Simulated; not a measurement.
# MnKRb2F6, PBE: a self-consistent calculation at fixed positions

Program: an electronic-structure code (development build), plane waves with its own PAW datasets. The cell is a known structure type with other elements put in, then strained and with its atoms displaced. It was generated, and needn't be a real material.

## Input

Lengths are in Å, energies in eV and positions fractional. Keys for the starting density, mixing and convergence are left out.

```yaml
crystal:
  lattice:
    - [-0.102097, 4.545378, 4.529119]
    - [4.456985, -0.039991, 4.467013]
    - [4.511326, 4.537613, -0.094332]
  atoms:
    - { symbol: Mn, position: [0.949271, 0.002016, 0.031002] }
    - { symbol: K, position: [0.501846, 0.514608, 0.511988] }
    - { symbol: Rb, position: [0.269807, 0.214082, 0.242244] }
    - { symbol: Rb, position: [0.773515, 0.70805, 0.759085] }
    - { symbol: F, position: [0.236049, 0.148323, 0.783096] }
    - { symbol: F, position: [0.793134, 0.758723, 0.230898] }
    - { symbol: F, position: [0.774368, 0.220961, 0.217661] }
    - { symbol: F, position: [0.208473, 0.810249, 0.77445] }
    - { symbol: F, position: [0.211008, 0.797989, 0.184811] }
    - { symbol: F, position: [0.777367, 0.213083, 0.778621] }
kpoints:
  mp_grid: { grid: [4, 4, 4], shift: [0.0, 0.0, 0.5] }
magnetization:
  spin_polarized: false
scf:
  occupations: { method: gaussian, width: 0.1933 }
  lower_state_search: "off"
hamiltonian:
  pseudopotentials: { kind: paw }
  xc: pbe
basis:
  ecutwfc: 420
```

## Result

- Free energy: -16828.9643 eV per cell, -1682.8964 eV per atom (its zero depends on the PAW datasets)
- Energy extrapolated to zero smearing: -16828.8171 eV per cell
- Valence electrons: 84
- k-points at the start of the run: 32
- Spin: not polarised

Electrons near each atom are the smooth valence density's integral over a sphere (radii in Å: Mn 1.40, K 1.40, Rb 1.40, F 0.96). The spheres may overlap, only waves up to 11 Å⁻¹ are summed, and the values aren't ionic charges.

| Atom | Electrons |
|---|---|
| Mn 1 | 15.31 |
| K 2 | 7.89 |
| Rb 3 | 7.44 |
| Rb 4 | 7.44 |
| F 5 | 6.66 |
| F 6 | 6.73 |
| F 7 | 6.71 |
| F 8 | 6.67 |
| F 9 | 6.68 |
| F 10 | 6.69 |

Long-wave Fourier components of the smooth valence density, as its integral over the cell times exp(-iG·r), in electrons:

| h k l | d, Å | Re | Im |
|---|---|---|---|
| 1 0 0 | 5.317 | 13.0 | 3.96 |
| 0 0 1 | 5.304 | 14.5 | -1.42 |
| 0 1 0 | 5.220 | 16.9 | 1.24 |
| 1 1 1 | 5.159 | 16.1 | 3.61 |
| 1 0 1 | 4.561 | 21.2 | 0.22 |
| 1 1 0 | 4.543 | 20.9 | -1.08 |
| 0 1 1 | 4.533 | 20.3 | -1.55 |
| 1 0 -1 | 3.266 | 13.8 | 3.71 |
| 1 -1 0 | 3.233 | 14.2 | -6.00 |
| 0 1 -1 | 3.231 | 16.9 | 0.83 |
| 2 1 1 | 3.207 | 15.3 | 1.32 |
| 1 1 2 | 3.198 | 15.8 | -2.41 |
| 1 2 1 | 3.155 | 17.7 | 0.97 |
| 1 1 -1 | 2.769 | 1.59 | 2.69 |

This state isn't known to be the ground state.
